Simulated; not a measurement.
# Pt4Sn4Ca4, r2SCAN with spin-orbit coupling: a self-consistent calculation at fixed positions

Program: an electronic-structure code (development build), plane waves with its own PAW datasets. The cell is a known structure type with other elements put in, at an estimated volume. It was generated, and needn't be a real material.

## Input

Lengths are in Å, energies in eV and positions fractional. Keys for the starting density, mixing and convergence are left out.

```yaml
crystal:
  lattice:
    - [7.318672, 0.0, 0.0]
    - [0.0, 4.395225, 0.0]
    - [0.0, 0.0, 8.400388]
  atoms:
    - { symbol: Pt, position: [0.2702, 0.25, 0.3759] }
    - { symbol: Pt, position: [0.2298, 0.75, 0.8759] }
    - { symbol: Pt, position: [0.7702, 0.25, 0.1241] }
    - { symbol: Pt, position: [0.7298, 0.75, 0.6241] }
    - { symbol: Sn, position: [0.1484, 0.25, 0.065] }
    - { symbol: Sn, position: [0.3516, 0.75, 0.565] }
    - { symbol: Sn, position: [0.6484, 0.25, 0.435] }
    - { symbol: Sn, position: [0.8516, 0.75, 0.935] }
    - { symbol: Ca, position: [0.0291, 0.25, 0.6787] }
    - { symbol: Ca, position: [0.4709, 0.75, 0.1787] }
    - { symbol: Ca, position: [0.5291, 0.25, 0.8213] }
    - { symbol: Ca, position: [0.9709, 0.75, 0.3213] }
kpoints:
  mp_grid: { grid: [3, 4, 2], shift: [0.5, 0.5, 0.0] }
magnetization:
  noncollinear: true
  spin_orbit: true
scf:
  occupations: { method: fermi_dirac }
hamiltonian:
  pseudopotentials: { kind: paw_fr }
  xc: r2scan
basis:
  ecutwfc: 500
```

## Result

- Free energy: -81457.3317 eV per cell, -6788.1110 eV per atom (its zero depends on the PAW datasets)
- Energy extrapolated to zero smearing: -81457.2588 eV per cell
- Valence electrons: 168
- k-points at the start of the run: 8
- Spin: spinor wavefunctions, with every site's spin moment under 0.01 μB

Electrons near each atom are the smooth valence density's integral over a sphere (radii in Å: Pt 1.40, Sn 1.40, Ca 1.40). The spheres may overlap, only waves up to 11 Å⁻¹ are summed, and the values aren't ionic charges.

| Atom | Electrons |
|---|---|
| Pt 1 | 17.05 |
| Pt 2 | 17.05 |
| Pt 3 | 17.05 |
| Pt 4 | 17.05 |
| Sn 5 | 12.34 |
| Sn 6 | 12.34 |
| Sn 7 | 12.34 |
| Sn 8 | 12.34 |
| Ca 9 | 8.45 |
| Ca 10 | 8.45 |
| Ca 11 | 8.45 |
| Ca 12 | 8.45 |

Long-wave Fourier components of the smooth valence density, as its integral over the cell times exp(-iG·r), in electrons:

| h k l | d, Å | Re | Im |
|---|---|---|---|
| 1 0 1 | 5.518 | 17.2 | 0.00 |
| 1 0 -1 | 5.518 | 17.2 | 0.00 |
| 0 0 2 | 4.200 | 11.1 | 0.00 |
| 0 1 1 | 3.894 | -28.7 | 0.00 |
| 0 1 -1 | 3.894 | 28.7 | 0.00 |
| 2 0 0 | 3.659 | -36.5 | 0.00 |
| 1 0 2 | 3.643 | 24.8 | 0.00 |
| 1 0 -2 | 3.643 | -24.8 | 0.00 |
| 1 1 1 | 3.438 | 9.65 | 0.00 |
| 1 1 -1 | 3.438 | 9.65 | 0.00 |
| 1 -1 1 | 3.438 | -9.65 | 0.00 |
| 1 -1 -1 | 3.438 | -9.65 | 0.00 |
| 2 0 1 | 3.355 | 2.75 | 0.00 |
| 2 0 -1 | 3.355 | -2.75 | 0.00 |

This state isn't known to be the ground state.
